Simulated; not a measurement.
# Ca2Ge2, a composed functional: a self-consistent calculation at fixed positions

Program: an electronic-structure code (development build), plane waves with its own PAW datasets. The cell is a known structure type with other elements put in, then strained and with its atoms displaced. It was generated, and needn't be a real material.

## Input

Lengths are in Å, energies in eV and positions fractional. Keys for the starting density, mixing and convergence are left out.

```yaml
crystal:
  lattice:
    - [4.623635, -0.004825, 0.014559]
    - [2.317517, -5.458153, 0.007074]
    - [-0.012624, -0.00015, -4.003732]
  atoms:
    - { symbol: Ca, position: [0.093787, 0.687702, 0.775826] }
    - { symbol: Ca, position: [0.858331, 0.278214, 0.296394] }
    - { symbol: Ge, position: [0.435394, 0.14565, 0.757744] }
    - { symbol: Ge, position: [0.547537, 0.87992, 0.264675] }
kpoints:
  mp_grid: { grid: [3, 2, 3], shift: [0, 0, 0] }
magnetization:
  spin_polarized: false
scf:
  occupations: { method: fermi_dirac }
hamiltonian:
  pseudopotentials: { kind: paw }
  xc: { exchange: pbesol, correlation: pbesol, exx: { coeff: 0.367 } }
basis:
  ecutwfc: 420
```

## Result

The hybrid ran on the mesh above. Its free energy and density were then corrected to a 4×4×5 mesh, by adding the change that a PBEsol run showed between the two meshes.

- Free energy: -12156.7583 eV per cell, -3039.1896 eV per atom (its zero depends on the PAW datasets)
- Valence electrons: 48
- k-points at the start of the run: 10
- Spin: not polarised

Electrons near each atom are the smooth valence density's integral over a sphere (radii in Å: Ca 1.40, Ge 1.40). The spheres may overlap, only waves up to 11 Å⁻¹ are summed, and the values aren't ionic charges.

| Atom | Electrons |
|---|---|
| Ca 1 | 8.39 |
| Ca 2 | 8.41 |
| Ge 3 | 13.08 |
| Ge 4 | 13.05 |

Long-wave Fourier components of the smooth valence density, as its integral over the cell times exp(-iG·r), in electrons:

| h k l | d, Å | Re | Im |
|---|---|---|---|
| 0 1 0 | 5.456 | 12.1 | -1.83 |
| 1 1 0 | 4.260 | -14.2 | 2.15 |
| 1 0 0 | 4.254 | -11.0 | 0.44 |
| 0 0 1 | 4.004 | -1.36 | 0.22 |
| 0 1 1 | 3.228 | 3.78 | -0.92 |
| 0 1 -1 | 3.228 | -4.66 | 3.94 |
| 1 1 -1 | 2.926 | 17.7 | 4.80 |
| 1 0 -1 | 2.924 | -13.5 | -3.65 |
| 1 1 1 | 2.909 | -18.5 | 0.53 |
| 1 0 1 | 2.907 | 13.8 | -0.64 |
| 1 2 0 | 2.862 | -14.5 | -3.27 |
| 1 -1 0 | 2.856 | -16.0 | -1.31 |
| 0 2 0 | 2.728 | -10.5 | -1.53 |
| 1 2 -1 | 2.332 | 17.5 | 0.52 |

This state isn't known to be the ground state.
